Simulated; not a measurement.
# Nd2Ni2SiC, r2SCAN: a self-consistent calculation at fixed positions

Program: an electronic-structure code (development build), plane waves with its own PAW datasets. The cell is a known structure type with other elements put in, at an estimated volume. It was generated, and needn't be a real material.

## Input

Lengths are in Å, energies in eV and positions fractional. Keys for the starting density, mixing and convergence are left out.

```yaml
crystal:
  lattice:
    - [-1.961414, 3.00474, 4.38976]
    - [3.922827, 0.0, 0.0]
    - [1.961414, 3.00474, -4.38976]
  atoms:
    - { symbol: Nd, position: [0.30941, 0.80941, 0.69059] }
    - { symbol: Nd, position: [0.69059, 0.19059, 0.30941] }
    - { symbol: Ni, position: [0.7949, 0.5, 0.7949] }
    - { symbol: Ni, position: [0.2051, 0.5, 0.2051] }
    - { symbol: Si, position: [0.0, 0.0, 0.0] }
    - { symbol: C, position: [0.5, 0.5, 0.5] }
kpoints:
  mp_grid: { grid: [4, 5, 4], shift: [0.0, 0.5, 0.0] }
magnetization:
  spin_polarized: false
scf:
  occupations: { method: fermi_dirac, width: 0.0123 }
  lower_state_search: standard
hamiltonian:
  pseudopotentials: { kind: paw }
  xc: r2scan
basis:
  ecutwfc: 500
```

## Result

- Free energy: -27269.0171 eV per cell, -4544.8362 eV per atom (its zero depends on the PAW datasets)
- Energy extrapolated to zero smearing: -27269.0070 eV per cell
- Valence electrons: 72
- k-points at the start of the run: 27
- Spin: not polarised

Electrons near each atom are the smooth valence density's integral over a sphere (radii in Å: Nd 1.40, Ni 1.38, Si 1.40, C 1.06). The spheres may overlap, only waves up to 11 Å⁻¹ are summed, and the values aren't ionic charges.

| Atom | Electrons |
|---|---|
| Nd 1 | 11.59 |
| Nd 2 | 11.59 |
| Ni 3 | 18.37 |
| Ni 4 | 18.37 |
| Si 5 | 3.57 |
| C 6 | 4.05 |

Long-wave Fourier components of the smooth valence density, as its integral over the cell times exp(-iG·r), in electrons:

| h k l | d, Å | Re | Im |
|---|---|---|---|
| 0 0 1 | 4.959 | 0.77 | 0.00 |
| 1 0 0 | 4.959 | 0.77 | 0.00 |
| 1 0 -1 | 4.390 | 23.1 | 0.00 |
| 0 1 0 | 3.582 | -24.8 | 0.00 |
| 1 -1 -1 | 3.582 | -24.8 | 0.00 |
| 0 1 1 | 3.285 | -18.4 | 0.00 |
| 1 -1 0 | 3.285 | -18.4 | 0.00 |
| 1 0 1 | 3.005 | -6.36 | 0.00 |
| 1 0 -2 | 2.631 | 15.4 | 0.00 |
| 2 0 -1 | 2.631 | 15.4 | 0.00 |
| 0 1 -1 | 2.630 | 3.63 | 0.00 |
| 1 1 0 | 2.630 | 3.63 | 0.00 |
| 1 -1 -2 | 2.630 | 3.63 | 0.00 |
| 2 -1 -1 | 2.630 | 3.63 | 0.00 |

This state isn't known to be the ground state.
